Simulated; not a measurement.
# Th4Ga2, RPBE: a self-consistent calculation at fixed positions

Program: an electronic-structure code (development build), plane waves with its own PAW datasets. The cell is disordered. It was generated, and needn't be a real material.

## Input

Lengths are in Å, energies in eV and positions fractional. Keys for the starting density, mixing and convergence are left out.

```yaml
crystal:
  lattice:
    - [6.528016, 0.535214, -0.763712]
    - [-0.837034, 5.423997, -0.07781]
    - [-1.175578, -0.366227, 5.277928]
  atoms:
    - { symbol: Th, position: [0.460211, 0.051634, 0.51961] }
    - { symbol: Th, position: [0.675653, 0.566829, 0.391637] }
    - { symbol: Th, position: [0.946158, 0.093349, 0.405227] }
    - { symbol: Th, position: [0.30389, 0.554061, 0.783205] }
    - { symbol: Ga, position: [0.877405, 0.898187, 0.869839] }
    - { symbol: Ga, position: [0.787924, 0.363576, 0.932116] }
kpoints:
  mp_grid: { grid: [3, 4, 4], shift: [0.0, 0.0, 0.0] }
magnetization:
  spin_polarized: false
scf:
  occupations: { method: tetrahedron }
  lower_state_search: "off"
hamiltonian:
  pseudopotentials: { kind: paw }
  xc: rpbe
basis:
  ecutwfc: 420
```

## Result

- Free energy: -60582.1536 eV per cell, -10097.0256 eV per atom (its zero depends on the PAW datasets)
- Valence electrons: 74
- k-points at the start of the run: 26
- Spin: not polarised

Electrons near each atom are the smooth valence density's integral over a sphere (radii in Å: Th 1.40, Ga 1.40). The spheres may overlap, only waves up to 11 Å⁻¹ are summed, and the values aren't ionic charges.

| Atom | Electrons |
|---|---|
| Th 1 | 8.73 |
| Th 2 | 8.75 |
| Th 3 | 8.72 |
| Th 4 | 8.53 |
| Ga 5 | 12.14 |
| Ga 6 | 12.14 |

Long-wave Fourier components of the smooth valence density, as its integral over the cell times exp(-iG·r), in electrons:

| h k l | d, Å | Re | Im |
|---|---|---|---|
| 1 0 0 | 6.193 | 3.98 | 20.1 |
| 0 1 0 | 5.460 | 1.10 | -2.96 |
| 0 0 1 | 5.096 | -0.95 | 12.1 |
| 1 0 -1 | 4.811 | 8.75 | 6.53 |
| 1 -1 0 | 4.292 | 4.68 | 0.58 |
| 1 1 0 | 3.924 | 11.5 | -0.54 |
| 0 1 -1 | 3.873 | -3.69 | 0.91 |
| 1 1 -1 | 3.611 | 19.7 | 1.82 |
| 1 -1 -1 | 3.609 | 0.72 | 0.87 |
| 0 1 1 | 3.594 | -9.20 | -0.43 |
| 1 0 1 | 3.410 | 8.48 | 11.4 |
| 2 0 -1 | 3.162 | -0.28 | 15.5 |
| 2 0 0 | 3.096 | -6.81 | 17.0 |
| 1 -1 1 | 3.032 | -4.57 | -1.06 |

This state isn't known to be the ground state.
